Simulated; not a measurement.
# RuTmO6Sr2, PBE: a self-consistent calculation at fixed positions

Program: an electronic-structure code (development build), plane waves with its own PAW datasets. The cell is a known structure type with other elements put in, then strained and with its atoms displaced. It was generated, and needn't be a real material.

## Input

Lengths are in Å, energies in eV and positions fractional. Keys for the starting density, mixing and convergence are left out.

```yaml
crystal:
  lattice:
    - [-0.139038, 4.053548, 4.066208]
    - [3.993364, -0.007364, 3.934534]
    - [4.063258, 3.991768, -0.077258]
  atoms:
    - { symbol: Ru, position: [0.025206, 0.988702, 0.982637] }
    - { symbol: Tm, position: [0.499235, 0.50766, 0.496658] }
    - { symbol: O, position: [0.761487, 0.25006, 0.238043] }
    - { symbol: O, position: [0.22974, 0.765061, 0.265323] }
    - { symbol: O, position: [0.243754, 0.747955, 0.737015] }
    - { symbol: O, position: [0.763708, 0.238797, 0.744388] }
    - { symbol: O, position: [0.24339, 0.247978, 0.771457] }
    - { symbol: O, position: [0.773179, 0.745657, 0.238545] }
    - { symbol: Sr, position: [0.231289, 0.247955, 0.285676] }
    - { symbol: Sr, position: [0.757193, 0.744856, 0.740685] }
kpoints:
  mp_grid: { grid: [4, 4, 4], shift: [0.0, 0.0, 0.5] }
magnetization:
  spin_polarized: false
scf:
  occupations: { method: fermi_dirac }
  lower_state_search: "off"
hamiltonian:
  pseudopotentials: { kind: paw }
  xc: pbe
basis:
  ecutwfc: 420
```

## Result

- Free energy: -29289.8938 eV per cell, -2928.9894 eV per atom (its zero depends on the PAW datasets)
- Energy extrapolated to zero smearing: -29289.6730 eV per cell
- Valence electrons: 95
- k-points at the start of the run: 32
- Spin: not polarised

Electrons near each atom are the smooth valence density's integral over a sphere (radii in Å: Ru 1.40, Tm 1.40, O 0.95, Sr 1.40). The spheres may overlap, only waves up to 11 Å⁻¹ are summed, and the values aren't ionic charges.

| Atom | Electrons |
|---|---|
| Ru 1 | 15.62 |
| Tm 2 | 21.82 |
| O 3 | 5.64 |
| O 4 | 5.72 |
| O 5 | 5.73 |
| O 6 | 5.69 |
| O 7 | 5.71 |
| O 8 | 5.69 |
| Sr 9 | 8.00 |
| Sr 10 | 7.99 |

Long-wave Fourier components of the smooth valence density, as its integral over the cell times exp(-iG·r), in electrons:

| h k l | d, Å | Re | Im |
|---|---|---|---|
| 1 0 0 | 4.808 | -2.82 | -2.01 |
| 0 0 1 | 4.711 | -8.25 | 1.05 |
| 0 1 0 | 4.606 | -6.00 | 1.73 |
| 1 1 1 | 4.595 | -7.00 | 0.64 |
| 0 1 1 | 4.093 | 27.7 | 0.92 |
| 1 1 0 | 4.035 | 27.9 | -2.22 |
| 1 0 1 | 4.026 | 27.8 | 0.36 |
| 1 0 -1 | 2.950 | 24.4 | -0.18 |
| 1 -1 0 | 2.894 | 24.3 | -1.88 |
| 2 1 1 | 2.868 | 24.3 | 0.07 |
| 1 1 2 | 2.847 | 23.9 | -1.38 |
| 0 1 -1 | 2.832 | 23.9 | -1.73 |
| 1 2 1 | 2.803 | 23.7 | -0.80 |
| 1 -1 -1 | 2.512 | -5.01 | -3.18 |

This state isn't known to be the ground state.
